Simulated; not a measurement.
# Ca2Ti2O6, PBE +U: a self-consistent calculation at fixed positions

Program: an electronic-structure code (development build), plane waves with its own PAW datasets. The cell matches entry 1567490 of the Crystallography Open Database, at 1.046 times its volume per atom.

## Input

Lengths are in Å, energies in eV and positions fractional. Keys for the starting density, mixing and convergence are left out.

```yaml
crystal:
  lattice:
    - [3.95507641, 0.0, 0.0]
    - [0.0, 3.95507641, 0.0]
    - [0.0, 0.0, 7.91015281]
  atoms:
    - { symbol: Ca, position: [0.0, 0.0, 0.0] }
    - { symbol: Ca, position: [0.0, 0.0, 0.5] }
    - { symbol: Ti, position: [0.5, 0.5, 0.25] }
    - { symbol: Ti, position: [0.5, 0.5, 0.75] }
    - { symbol: O, position: [0.0, 0.5, 0.25] }
    - { symbol: O, position: [0.0, 0.5, 0.75] }
    - { symbol: O, position: [0.5, 0.0, 0.25] }
    - { symbol: O, position: [0.5, 0.0, 0.75] }
    - { symbol: O, position: [0.5, 0.5, 0.0] }
    - { symbol: O, position: [0.5, 0.5, 0.5] }
kpoints:
  mp_grid: { grid: [5, 5, 3], shift: [0.0, 0.0, 0.0] }
magnetization:
  spin_polarized: true
scf:
  occupations: { method: fermi_dirac, width: 0.0476 }
hamiltonian:
  pseudopotentials: { kind: paw }
  xc: pbe
  hubbard:
    projectors: all-electron-ortho-atomic
    sites: [{ species: Ti, l: d, u_eff: 5.35 }]
basis:
  ecutwfc: 420
```

## Result

- Free energy: -12044.3078 eV per cell, -1204.4308 eV per atom (its zero depends on the PAW datasets)
- Energy extrapolated to zero smearing: -12044.3078 eV per cell
- Valence electrons: 80
- k-points at the start of the run: 12
- Spin: collinear, with every site's spin moment under 0.01 μB

Electrons near each atom are the smooth valence density's integral over a sphere (radii in Å: Ca 1.40, Ti 1.40, O 0.95). The spheres may overlap, only waves up to 11 Å⁻¹ are summed, and the values aren't ionic charges.

| Atom | Electrons |
|---|---|
| Ca 1 | 8.30 |
| Ca 2 | 8.30 |
| Ti 3 | 11.70 |
| Ti 4 | 11.70 |
| O 5 | 5.73 |
| O 6 | 5.73 |
| O 7 | 5.73 |
| O 8 | 5.73 |
| O 9 | 5.73 |
| O 10 | 5.73 |

Long-wave Fourier components of the smooth valence density, as its integral over the cell times exp(-iG·r), in electrons:

| h k l | d, Å | Re | Im |
|---|---|---|---|
| 0 1 0 | 3.955 | -13.8 | 0.00 |
| 1 0 0 | 3.955 | -13.8 | 0.00 |
| 0 0 2 | 3.955 | -13.8 | 0.00 |
| 1 1 0 | 2.797 | 15.1 | 0.00 |
| 1 -1 0 | 2.797 | 15.1 | 0.00 |
| 0 1 2 | 2.797 | 15.1 | 0.00 |
| 0 1 -2 | 2.797 | 15.1 | 0.00 |
| 1 0 2 | 2.797 | 15.1 | 0.00 |
| 1 0 -2 | 2.797 | 15.1 | 0.00 |
| 1 1 2 | 2.284 | 19.1 | 0.00 |
| 1 1 -2 | 2.284 | 19.1 | 0.00 |
| 1 -1 2 | 2.284 | 19.1 | 0.00 |
| 1 -1 -2 | 2.284 | 19.1 | 0.00 |
| 0 2 0 | 1.978 | 34.3 | 0.00 |

This state isn't known to be the ground state.
